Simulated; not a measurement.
# CoPt2Cr, PBE: a self-consistent calculation at fixed positions

Program: an electronic-structure code (development build), plane waves with its own PAW datasets. The cell is strained, with displaced atoms. It was generated, and needn't be a real material.

## Input

Lengths are in Å, energies in eV and positions fractional. Keys for the starting density, mixing and convergence are left out.

```yaml
crystal:
  lattice:
    - [3.805467, 0.034272, -0.019826]
    - [0.034272, 3.809558, -0.020531]
    - [-0.019448, -0.020139, 3.709451]
  atoms:
    - { symbol: Co, position: [0.493277, 0.515882, 0.011787] }
    - { symbol: Pt, position: [0.995436, 0.504381, 0.500835] }
    - { symbol: Pt, position: [0.487612, 0.979873, 0.496134] }
    - { symbol: Cr, position: [0.000766, 0.008055, 0.012201] }
kpoints:
  mp_grid: { grid: [5, 5, 5], shift: [0.5, 0.0, 0.5] }
magnetization:
  spin_polarized: false
scf:
  occupations: { method: fermi_dirac }
  lower_state_search: "off"
hamiltonian:
  pseudopotentials: { kind: paw }
  xc: pbe
basis:
  ecutwfc: 420
```

## Result

- Free energy: -33550.0158 eV per cell, -8387.5040 eV per atom (its zero depends on the PAW datasets)
- Energy extrapolated to zero smearing: -33549.8816 eV per cell
- Valence electrons: 67
- k-points at the start of the run: 63
- Spin: not polarised

Electrons near each atom are the smooth valence density's integral over a sphere (radii in Å: Co 1.39, Pt 1.40, Cr 1.40). The spheres may overlap, only waves up to 11 Å⁻¹ are summed, and the values aren't ionic charges.

| Atom | Electrons |
|---|---|
| Co 1 | 16.90 |
| Pt 2 | 17.25 |
| Pt 3 | 17.25 |
| Cr 4 | 13.57 |

Long-wave Fourier components of the smooth valence density, as its integral over the cell times exp(-iG·r), in electrons:

| h k l | d, Å | Re | Im |
|---|---|---|---|
| 0 1 0 | 3.809 | -3.30 | 2.85 |
| 1 0 0 | 3.805 | -3.21 | -1.28 |
| 0 0 1 | 3.709 | -1.16 | -2.09 |
| 1 1 0 | 2.716 | 1.22 | -3.18 |
| 0 1 -1 | 2.672 | -3.16 | -0.65 |
| 1 0 -1 | 2.670 | -3.16 | -0.57 |
| 1 -1 0 | 2.668 | 1.08 | 1.99 |
| 0 1 1 | 2.643 | -3.00 | -0.79 |
| 1 0 1 | 2.642 | -3.28 | 0.42 |
| 1 1 -1 | 2.207 | 32.3 | 1.70 |
| 1 1 1 | 2.176 | 31.6 | -0.67 |
| 1 -1 1 | 2.166 | 31.7 | 0.67 |
| 1 -1 -1 | 2.166 | 31.4 | 2.97 |
| 0 2 0 | 1.905 | 26.5 | -1.31 |

This state isn't known to be the ground state.
